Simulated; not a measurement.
# Sr2S2, a composed functional: a self-consistent calculation at fixed positions

Program: an electronic-structure code (development build), plane waves with its own PAW datasets. The cell is disordered. It was generated, and needn't be a real material.

## Input

Lengths are in Å, energies in eV and positions fractional. Keys for the starting density, mixing and convergence are left out.

```yaml
crystal:
  lattice:
    - [5.137039, -0.502955, -0.172103]
    - [-0.36052, 4.388591, -0.59458]
    - [0.656718, -0.52607, 5.370055]
  atoms:
    - { symbol: Sr, position: [0.635153, 0.534659, 0.320991] }
    - { symbol: Sr, position: [0.08906, 0.033255, 0.015864] }
    - { symbol: S, position: [0.432283, 0.56088, 0.840307] }
    - { symbol: S, position: [0.706954, 0.156606, 0.691522] }
kpoints:
  mp_grid: { grid: [4, 4, 4], shift: [0.5, 0.0, 0.0] }
magnetization:
  spin_polarized: false
scf:
  occupations: { method: fermi_dirac }
  lower_state_search: "off"
hamiltonian:
  pseudopotentials: { kind: paw }
  xc: { exchange: r2scan, correlation: pbe }
basis:
  ecutwfc: 500
```

## Result

- Free energy: -8924.9027 eV per cell, -2231.2257 eV per atom (its zero depends on the PAW datasets)
- Energy extrapolated to zero smearing: -8924.8810 eV per cell
- Valence electrons: 32
- k-points at the start of the run: 32
- Spin: not polarised

Electrons near each atom are the smooth valence density's integral over a sphere (radii in Å: Sr 1.40, S 1.32). The spheres may overlap, only waves up to 11 Å⁻¹ are summed, and the values aren't ionic charges.

| Atom | Electrons |
|---|---|
| Sr 1 | 8.06 |
| Sr 2 | 8.03 |
| S 3 | 5.39 |
| S 4 | 5.32 |

Long-wave Fourier components of the smooth valence density, as the integral over the cell of the density times exp(-iG·r), in electrons:

| h k l | d, Å | Re | Im |
|---|---|---|---|
| 0 0 1 | 5.271 | 4.91 | 1.35 |
| 1 0 0 | 5.079 | -4.13 | 4.12 |
| 0 1 0 | 4.264 | -1.54 | -1.75 |
| 1 0 1 | 3.768 | 6.60 | -7.85 |
| 0 1 -1 | 3.755 | 2.64 | -3.45 |
| 1 0 -1 | 3.555 | 3.15 | -6.25 |
| 1 -1 0 | 3.547 | 8.66 | -1.34 |
| 1 -1 1 | 3.313 | -0.58 | -4.70 |
| 1 1 0 | 3.042 | 10.2 | -5.27 |
| 0 1 1 | 3.001 | 6.54 | 2.91 |
| 1 1 -1 | 2.791 | 8.24 | -2.94 |
| 1 -1 -1 | 2.674 | 8.15 | 4.30 |
| 0 0 2 | 2.635 | -0.58 | 2.67 |
| 2 0 0 | 2.539 | 0.76 | -6.58 |

This state isn't known to be the ground state.
